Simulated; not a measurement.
# O2NaFe, r2SCAN0: a self-consistent calculation at fixed positions

Program: an electronic-structure code (development build), plane waves with its own PAW datasets. The cell is a known structure type with other elements put in, at an estimated volume. It was generated, and needn't be a real material.

## Input

Lengths are in Å, energies in eV and positions fractional. Keys for the starting density, mixing and convergence are left out.

```yaml
crystal:
  lattice:
    - [0.0, 2.850073, 0.0]
    - [2.805229, -1.425036, 0.0]
    - [-0.567772, 1.425036, -5.296791]
  atoms:
    - { symbol: O, position: [0.278, 0.761, 0.205], spin: 0.0 }
    - { symbol: O, position: [0.722, 0.239, 0.795], spin: 0.0 }
    - { symbol: Na, position: [0.5, 0.5, 0.5], spin: 0.0 }
    - { symbol: Fe, position: [0.0, 0.0, 0.0], spin: 4.0 }
kpoints:
  mp_grid: { grid: [7, 6, 4], shift: [0, 0, 0] }
magnetization:
  spin_polarized: true
scf:
  occupations: { method: fermi_dirac }
hamiltonian:
  pseudopotentials: { kind: paw }
  xc: r2scan0
basis:
  ecutwfc: 500
```

## Result

- Free energy: -7110.8723 eV per cell, -1777.7181 eV per atom (its zero depends on the PAW datasets)
- Energy extrapolated to zero smearing: -7110.8723 eV per cell
- Valence electrons: 37
- k-points at the start of the run: 86
- Spin: collinear
- Total spin moment of the cell: about 5.0 μB

Electrons near each atom are the smooth valence density's integral over a sphere (radii in Å: O 0.95, Na 1.40, Fe 1.40). The spheres may overlap, only waves up to 11 Å⁻¹ are summed, and the values aren't ionic charges. The spin moments are the program's own, from other spheres that don't overlap.

| Atom | Electrons | Spin moment, μB |
|---|---|---|
| O 1 | 5.79 | 0.31 |
| O 2 | 5.79 | 0.31 |
| Na 3 | 8.57 | 0.00 |
| Fe 4 | 15.78 | 4.05 |

Long-wave Fourier components of the smooth valence density, as the integral over the cell of the density times exp(-iG·r), in electrons:

| h k l | d, Å | Re | Im |
|---|---|---|---|
| 0 0 1 | 5.297 | 9.02 | 0.00 |
| 0 1 0 | 2.789 | 4.79 | 0.00 |
| 0 0 2 | 2.648 | 9.59 | 0.00 |
| 0 1 -1 | 2.584 | 8.72 | 0.00 |
| 1 -1 1 | 2.496 | 2.37 | 0.00 |
| 1 0 0 | 2.496 | 2.37 | 0.00 |
| 1 0 1 | 2.442 | 8.14 | 0.00 |
| 1 -1 0 | 2.442 | 8.14 | 0.00 |
| 0 1 1 | 2.366 | 23.0 | 0.00 |
| 1 -1 2 | 2.110 | 20.2 | 0.00 |
| 1 0 -1 | 2.110 | 20.2 | 0.00 |
| 0 1 -2 | 2.032 | -0.64 | 0.00 |
| 1 -1 -1 | 2.015 | 0.70 | 0.00 |
| 1 0 2 | 2.015 | 0.70 | 0.00 |

This state isn't known to be the ground state. A hybrid can settle in a wrong state on a partly filled d or f shell, so these values are doubtful.
